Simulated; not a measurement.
# Co2LuB2, PBE0: a self-consistent calculation at fixed positions

Program: an electronic-structure code (development build), plane waves with its own PAW datasets. The cell is a known structure type with other elements put in, then strained and with its atoms displaced. It was generated, and needn't be a real material.

## Input

Lengths are in Å, energies in eV and positions fractional. Keys for the starting density, mixing and convergence are left out.

```yaml
crystal:
  lattice:
    - [0.005937, 3.49779, -0.000801]
    - [3.494171, 0.005937, -0.008623]
    - [1.761706, 1.752946, -4.703906]
  atoms:
    - { symbol: Co, position: [0.763262, 0.223284, 0.505417] }
    - { symbol: Co, position: [0.257073, 0.749329, 0.496938] }
    - { symbol: Lu, position: [0.012657, 0.018016, 0.984428] }
    - { symbol: B, position: [0.384161, 0.360822, 0.252931] }
    - { symbol: B, position: [0.641734, 0.626654, 0.745943] }
kpoints:
  mp_grid: { grid: [3, 3, 2], shift: [0, 0, 0] }
magnetization:
  spin_polarized: false
scf:
  occupations: { method: fermi_dirac }
hamiltonian:
  pseudopotentials: { kind: paw }
  xc: pbe0
basis:
  ecutwfc: 420
```

## Result

The hybrid ran on the mesh above. Its free energy and density were then corrected to a 6×6×4 mesh, by adding the change that a PBE run showed between the two meshes.

- Free energy: -25291.7215 eV per cell, -5058.3443 eV per atom (its zero depends on the PAW datasets)
- Valence electrons: 65
- k-points at the start of the run: 10
- Spin: not polarised

Electrons near each atom are the smooth valence density's integral over a sphere (radii in Å: Co 1.39, Lu 1.40, B 1.15). The spheres may overlap, only waves up to 11 Å⁻¹ are summed, and the values aren't ionic charges.

| Atom | Electrons |
|---|---|
| Co 1 | 17.45 |
| Co 2 | 17.43 |
| Lu 3 | 22.93 |
| B 4 | 2.83 |
| B 5 | 2.90 |

Long-wave Fourier components of the smooth valence density, as its integral over the cell times exp(-iG·r), in electrons:

| h k l | d, Å | Re | Im |
|---|---|---|---|
| 0 0 1 | 4.699 | -9.17 | 2.28 |
| 0 1 1 | 3.280 | 14.3 | -0.51 |
| 1 0 1 | 3.279 | 14.6 | 0.59 |
| 1 0 0 | 3.278 | 16.4 | -1.28 |
| 0 1 0 | 3.270 | 18.0 | -1.94 |
| 1 1 1 | 2.476 | -5.64 | -1.85 |
| 1 -1 0 | 2.468 | -5.22 | 3.63 |
| 0 0 2 | 2.350 | 34.2 | 2.48 |
| 0 1 2 | 2.338 | 16.2 | 1.28 |
| 1 0 2 | 2.334 | 17.1 | 1.45 |
| 1 0 -1 | 2.333 | 15.6 | -2.65 |
| 0 1 -1 | 2.327 | 13.0 | -3.19 |
| 1 1 2 | 2.194 | 34.4 | 0.20 |
| 1 -1 -1 | 2.188 | 34.0 | -3.80 |

This state isn't known to be the ground state.
